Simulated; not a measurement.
# Te4Ga2Cu2, a composed functional: a self-consistent calculation at fixed positions

Program: an electronic-structure code (development build), plane waves with its own PAW datasets. The cell is a known structure type with other elements put in, then strained and with its atoms displaced. It was generated, and needn't be a real material.

## Input

Lengths are in Å, energies in eV and positions fractional. Keys for the starting density, mixing and convergence are left out.

```yaml
crystal:
  lattice:
    - [4.223313, 4.41079, 0.054838]
    - [4.175456, -4.362831, -0.153068]
    - [4.102508, -0.10336, -4.979293]
  atoms:
    - { symbol: Te, position: [0.003119, 0.691102, 0.780107] }
    - { symbol: Te, position: [0.70518, 0.962973, 0.305993] }
    - { symbol: Ga, position: [0.6519, 0.380423, 0.963688] }
    - { symbol: Ga, position: [0.377921, 0.604978, 0.505224] }
    - { symbol: Te, position: [0.507815, 0.297357, 0.688499] }
    - { symbol: Te, position: [0.269514, 0.477624, 0.238408] }
    - { symbol: Cu, position: [0.118555, 0.886329, 0.965989] }
    - { symbol: Cu, position: [0.842365, 0.078973, 0.551891] }
kpoints:
  mp_grid: { grid: [4, 4, 4], shift: [0.0, 0.5, 0.5] }
magnetization:
  spin_polarized: false
scf:
  occupations: { method: cold, width: 0.0857 }
  lower_state_search: "off"
hamiltonian:
  pseudopotentials: { kind: paw }
  xc: { exchange: b88, correlation: lda }
basis:
  ecutwfc: 420
```

## Result

- Free energy: -49223.7268 eV per cell, -6152.9659 eV per atom (its zero depends on the PAW datasets)
- Energy extrapolated to zero smearing: -49223.7268 eV per cell
- Valence electrons: 128
- k-points at the start of the run: 32
- Spin: not polarised

Electrons near each atom are the smooth valence density's integral over a sphere (radii in Å: Te 1.40, Ga 1.40, Cu 1.40). The spheres may overlap, only waves up to 11 Å⁻¹ are summed, and the values aren't ionic charges.

| Atom | Electrons |
|---|---|
| Te 1 | 14.62 |
| Te 2 | 14.48 |
| Ga 3 | 12.59 |
| Ga 4 | 13.15 |
| Te 5 | 14.71 |
| Te 6 | 14.39 |
| Cu 7 | 18.67 |
| Cu 8 | 18.67 |

Long-wave Fourier components of the smooth valence density, as the integral over the cell of the density times exp(-iG·r), in electrons:

| h k l | d, Å | Re | Im |
|---|---|---|---|
| 1 0 0 | 5.279 | 2.29 | 4.05 |
| 0 1 1 | 5.212 | -3.19 | 8.56 |
| 1 0 1 | 5.094 | 8.21 | -4.20 |
| 0 1 0 | 5.080 | 2.38 | 3.18 |
| 0 0 1 | 4.927 | -5.66 | 11.5 |
| 1 -1 0 | 4.383 | 4.29 | 0.90 |
| 1 1 1 | 4.199 | -0.03 | 0.33 |
| 1 -1 -1 | 3.358 | -42.2 | -45.9 |
| 1 1 0 | 3.208 | 41.8 | 43.3 |
| 1 -1 1 | 3.197 | 33.7 | -51.0 |
| 1 1 2 | 3.184 | 50.8 | -32.4 |
| 2 0 1 | 3.048 | 2.93 | -9.60 |
| 0 2 1 | 3.016 | -0.79 | 11.0 |
| 1 0 -1 | 2.941 | 14.6 | -19.2 |

This state isn't known to be the ground state.
